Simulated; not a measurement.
# SiH4, PBEsol: a self-consistent calculation at fixed positions

Program: an electronic-structure code (development build), plane waves with its own PAW datasets. The system is an isolated atom, molecule or cluster in a periodic box.

## Input

Lengths are in Å, energies in eV and positions fractional. Keys for the starting density, mixing and convergence are left out.

```yaml
crystal:
  lattice:
    - [12.418243, 0.0, 0.0]
    - [0.0, 12.480522, 0.0]
    - [0.0, 0.0, 12.198297]
  atoms:
    - { symbol: Si, position: [0.489318865, 0.510675388, 0.494728164] }
    - { symbol: H, position: [0.583444795, 0.54966721, 0.535309431] }
    - { symbol: H, position: [0.416555205, 0.483411072, 0.575933954] }
    - { symbol: H, position: [0.441190283, 0.58552344, 0.424066046] }
    - { symbol: H, position: [0.517613368, 0.41447656, 0.43495628] }
kpoints:
  mp_grid: { grid: [1, 1, 1], shift: [0.0, 0.0, 0.0] }
magnetization:
  spin_polarized: false
scf:
  occupations: { method: fermi_dirac, width: 0.0586 }
  lower_state_search: "off"
hamiltonian:
  pseudopotentials: { kind: paw }
  xc: pbesol
basis:
  ecutwfc: 420
```

## Result

- Free energy: -683.3379 eV per cell, -136.6676 eV per atom (its zero depends on the PAW datasets)
- Energy extrapolated to zero smearing: -683.3379 eV per cell
- Valence electrons: 8
- k-points at the start of the run: 1
- Spin: not polarised

Electrons near each atom are the smooth valence density's integral over a sphere (radii in Å: Si 1.40, H 0.66). The spheres may overlap, only waves up to 11 Å⁻¹ are summed, and the values aren't ionic charges.

| Atom | Electrons |
|---|---|
| Si 1 | 4.40 |
| H 2 | 0.79 |
| H 3 | 0.77 |
| H 4 | 0.76 |
| H 5 | 0.73 |

Long-wave Fourier components of the smooth valence density, as its integral over the cell times exp(-iG·r), in electrons:

| h k l | d, Å | Re | Im |
|---|---|---|---|
| 0 1 0 | 12.480 | -7.28 | 0.44 |
| 1 0 0 | 12.418 | -7.27 | -0.49 |
| 0 0 1 | 12.198 | -7.28 | -0.31 |
| 1 1 0 | 8.803 | 6.67 | 0.10 |
| 1 -1 0 | 8.803 | 6.57 | 0.81 |
| 0 1 1 | 8.724 | 6.65 | -0.22 |
| 0 1 -1 | 8.724 | 6.62 | -0.59 |
| 1 0 1 | 8.702 | 6.61 | 0.74 |
| 1 0 -1 | 8.702 | 6.63 | 0.04 |
| 1 1 1 | 7.138 | -6.08 | -0.43 |
| 1 1 -1 | 7.138 | -6.05 | 0.37 |
| 1 -1 1 | 7.138 | -6.00 | -0.76 |
| 1 -1 -1 | 7.138 | -5.99 | -0.63 |
| 0 2 0 | 6.240 | 5.45 | -0.74 |

This state isn't known to be the ground state.
